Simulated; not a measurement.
# Bi4K2Be4, a composed functional: a self-consistent calculation at fixed positions

Program: an electronic-structure code (development build), plane waves with its own PAW datasets. The cell is a known structure type with other elements put in, at an estimated volume, with no exact symmetry. It was generated, and needn't be a real material.

## Input

Lengths are in Å, energies in eV and positions fractional. Keys for the starting density, mixing and convergence are left out.

```yaml
crystal:
  lattice:
    - [4.73841402, -0.08377089, 0.0683902]
    - [-0.08377089, 4.79876645, -0.14138648]
    - [0.16876288, -0.34889264, 11.78972438]
  atoms:
    - { symbol: Bi, position: [0.168819, 0.252821, 0.358271] }
    - { symbol: Bi, position: [0.815504, 0.754565, 0.65345] }
    - { symbol: K, position: [0.241086, 0.200005, 0.74418] }
    - { symbol: K, position: [0.762797, 0.730489, 0.238712] }
    - { symbol: Be, position: [0.280719, 0.234699, 0.117485] }
    - { symbol: Be, position: [0.684443, 0.728585, 0.886258] }
    - { symbol: Bi, position: [0.743387, 0.229339, 0.018941] }
    - { symbol: Bi, position: [0.274093, 0.829691, 0.984257] }
    - { symbol: Be, position: [0.740525, 0.229526, 0.491718] }
    - { symbol: Be, position: [0.279169, 0.765228, 0.484226] }
kpoints:
  mp_grid: { grid: [4, 4, 2], shift: [0.5, 0.5, 0.0] }
magnetization:
  spin_polarized: false
scf:
  occupations: { method: fermi_dirac }
  lower_state_search: "off"
hamiltonian:
  pseudopotentials: { kind: paw }
  xc: { exchange: { rpw86: 0.43, slater: 0.57 }, correlation: pbe }
basis:
  ecutwfc: 420
```

## Result

- Free energy: -52173.7220 eV per cell, -5217.3722 eV per atom (its zero depends on the PAW datasets)
- Energy extrapolated to zero smearing: -52173.6705 eV per cell
- Valence electrons: 86
- k-points at the start of the run: 16
- Spin: not polarised

Electrons near each atom are the smooth valence density's integral over a sphere (radii in Å: Bi 1.40, K 1.40, Be 1.31). The spheres may overlap, only waves up to 11 Å⁻¹ are summed, and the values aren't ionic charges.

| Atom | Electrons |
|---|---|
| Bi 1 | 12.89 |
| Bi 2 | 12.84 |
| K 3 | 7.87 |
| K 4 | 7.85 |
| Be 5 | 1.68 |
| Be 6 | 1.65 |
| Bi 7 | 12.96 |
| Bi 8 | 13.04 |
| Be 9 | 1.26 |
| Be 10 | 1.20 |

Long-wave Fourier components of the smooth valence density, as its integral over the cell times exp(-iG·r), in electrons:

| h k l | d, Å | Re | Im |
|---|---|---|---|
| 0 0 1 | 11.771 | 10.7 | 0.08 |
| 0 0 2 | 5.886 | 5.64 | -1.24 |
| 0 1 0 | 4.790 | 8.53 | -1.02 |
| 1 0 0 | 4.735 | 7.81 | 0.55 |
| 0 1 -1 | 4.530 | 14.6 | -3.32 |
| 1 0 1 | 4.435 | -9.77 | 0.04 |
| 1 0 -1 | 4.352 | -6.52 | 1.92 |
| 0 1 1 | 4.349 | -2.07 | 3.52 |
| 0 0 3 | 3.924 | 34.4 | -3.08 |
| 0 1 -2 | 3.826 | -8.71 | -2.57 |
| 1 0 2 | 3.739 | 14.4 | -0.69 |
| 1 0 -2 | 3.641 | -24.4 | -1.71 |
| 0 1 2 | 3.614 | 17.6 | -2.44 |
| 1 -1 0 | 3.426 | 9.63 | -3.57 |

This state isn't known to be the ground state.
